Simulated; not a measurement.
# C3H2Cl, PBE: a self-consistent calculation at fixed positions

Program: an electronic-structure code (development build), plane waves with its own PAW datasets. The system is an isolated atom, molecule or cluster in a periodic box.

## Input

Lengths are in Å, energies in eV and positions fractional. Keys for the starting density, mixing and convergence are left out.

```yaml
crystal:
  lattice:
    - [10.686905, 0.0, 0.0]
    - [0.0, 11.131039, 0.0]
    - [0.0, 0.0, 10.356919]
  atoms:
    - { symbol: C, position: [0.377496458, 0.417455257, 0.607125898], spin: 1.0 }
    - { symbol: C, position: [0.419923352, 0.495954642, 0.530678932], spin: 0.0 }
    - { symbol: C, position: [0.474339491, 0.590062589, 0.459962254], spin: 0.0 }
    - { symbol: H, position: [0.428987619, 0.329411596, 0.615014738], spin: 0.0 }
    - { symbol: Cl, position: [0.622503542, 0.558589498, 0.384985262], spin: 0.0 }
    - { symbol: H, position: [0.432785746, 0.670588404, 0.432092845], spin: 0.0 }
kpoints:
  mp_grid: { grid: [1, 1, 1], shift: [0.0, 0.0, 0.0] }
magnetization:
  spin_polarized: true
scf:
  occupations: { method: fermi_dirac }
hamiltonian:
  pseudopotentials: { kind: paw }
  xc: pbe
basis:
  ecutwfc: 420
```

## Result

- Free energy: -1860.0673 eV per cell, -310.0112 eV per atom (its zero depends on the PAW datasets)
- Energy extrapolated to zero smearing: -1860.0663 eV per cell
- Valence electrons: 21
- k-points at the start of the run: 1
- Spin: collinear
- Total spin moment of the cell: about 1.0 μB

Electrons near each atom are the smooth valence density's integral over a sphere (radii in Å: C 1.06, H 0.66, Cl 1.28). The spheres may overlap, only waves up to 11 Å⁻¹ are summed, and the values aren't ionic charges. The spin moments are the program's own, from other spheres that don't overlap.

| Atom | Electrons | Spin moment, μB |
|---|---|---|
| C 1 | 4.29 | 0.10 |
| C 2 | 4.51 | -0.04 |
| C 3 | 4.32 | 0.12 |
| H 4 | 0.77 | 0.00 |
| Cl 5 | 6.26 | 0.04 |
| H 6 | 0.92 | 0.00 |

Long-wave Fourier components of the smooth valence density, as its integral over the cell times exp(-iG·r), in electrons:

| h k l | d, Å | Re | Im |
|---|---|---|---|
| 0 1 0 | 11.131 | -17.6 | 2.40 |
| 1 0 0 | 10.687 | -16.3 | -1.31 |
| 0 0 1 | 10.357 | -16.9 | -1.91 |
| 1 1 0 | 7.709 | 10.9 | -1.36 |
| 1 -1 0 | 7.709 | 16.2 | 2.99 |
| 0 1 1 | 7.582 | 18.1 | -0.39 |
| 0 1 -1 | 7.582 | 10.2 | -3.93 |
| 1 0 1 | 7.437 | 18.1 | 3.04 |
| 1 0 -1 | 7.437 | 8.48 | 0.21 |
| 1 1 1 | 6.184 | -16.3 | -0.69 |
| 1 1 -1 | 6.184 | -2.19 | 2.28 |
| 1 -1 1 | 6.184 | -14.1 | -4.27 |
| 1 -1 -1 | 6.184 | -11.7 | -2.07 |
| 0 2 0 | 5.566 | 9.94 | -3.68 |

This state isn't known to be the ground state.
